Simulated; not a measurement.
# C2H4F3Cl, a composed functional: a self-consistent calculation at fixed positions

Program: an electronic-structure code (development build), plane waves with its own PAW datasets. The cell is a crystal's, with a point defect. It was generated, and needn't be a real material.

## Input

Lengths are in Å, energies in eV and positions fractional. Keys for the starting density, mixing and convergence are left out.

```yaml
crystal:
  lattice:
    - [6.568571, 0.005426, -0.008555]
    - [0.003325, 4.035375, -0.012054]
    - [-1.52842, -0.015117, 4.658096]
  atoms:
    - { symbol: C, position: [0.191659, 0.856664, 0.345618] }
    - { symbol: C, position: [0.799743, 0.35653, 0.644064] }
    - { symbol: H, position: [0.149865, 0.591365, 0.283135] }
    - { symbol: H, position: [0.853906, 0.09508, 0.711847] }
    - { symbol: H, position: [0.267884, 0.889251, 0.580817] }
    - { symbol: H, position: [0.735364, 0.40255, 0.424895] }
    - { symbol: F, position: [0.370644, 0.989962, 0.17104] }
    - { symbol: F, position: [0.632866, 0.494962, 0.832764] }
    - { symbol: Cl, position: [0.013905, 0.038967, 0.272454] }
    - { symbol: F, position: [0.986578, 0.539405, 0.734358] }
kpoints:
  mp_grid: { grid: [3, 5, 4], shift: [0.0, 0.0, 0.5] }
magnetization:
  spin_polarized: false
scf:
  occupations: { method: fermi_dirac, width: 0.0497 }
  lower_state_search: "off"
hamiltonian:
  pseudopotentials: { kind: paw }
  xc:
    exchange: { pbe: { weight: 1.0, kappa: 1.06, mu: 0.1128 } }
    correlation: lyp
basis:
  ecutwfc: 420
```

## Result

- Free energy: -4000.6449 eV per cell, -400.0645 eV per atom (its zero depends on the PAW datasets)
- Energy extrapolated to zero smearing: -4000.6449 eV per cell
- Valence electrons: 40
- k-points at the start of the run: 30
- Spin: not polarised

Electrons near each atom are the smooth valence density's integral over a sphere (radii in Å: C 1.06, H 0.66, F 0.96, Cl 1.28). The spheres may overlap, only waves up to 11 Å⁻¹ are summed, and the values aren't ionic charges.

| Atom | Electrons |
|---|---|
| C 1 | 5.04 |
| C 2 | 4.45 |
| H 3 | 0.84 |
| H 4 | 0.82 |
| H 5 | 0.84 |
| H 6 | 0.93 |
| F 7 | 6.58 |
| F 8 | 6.55 |
| Cl 9 | 7.19 |
| F 10 | 6.79 |

Long-wave Fourier components of the smooth valence density, as its integral over the cell times exp(-iG·r), in electrons:

| h k l | d, Å | Re | Im |
|---|---|---|---|
| 1 0 0 | 6.239 | 6.33 | 0.04 |
| 0 0 1 | 4.656 | -0.46 | 0.86 |
| 1 0 -1 | 4.460 | 7.29 | -1.17 |
| 0 1 0 | 4.035 | -1.26 | 0.70 |
| 1 -1 0 | 3.389 | -6.91 | -12.5 |
| 1 1 0 | 3.388 | 3.69 | -11.7 |
| 1 0 1 | 3.273 | -18.0 | 1.76 |
| 2 0 0 | 3.119 | 3.01 | 0.04 |
| 2 0 -1 | 3.074 | -2.63 | -1.66 |
| 0 1 -1 | 3.058 | -1.54 | 19.0 |
| 0 1 1 | 3.041 | 1.51 | -18.7 |
| 1 1 -1 | 3.001 | -1.65 | 0.81 |
| 1 -1 -1 | 2.984 | 1.60 | 0.49 |
| 1 -1 1 | 2.547 | 3.26 | -2.82 |

This state isn't known to be the ground state.
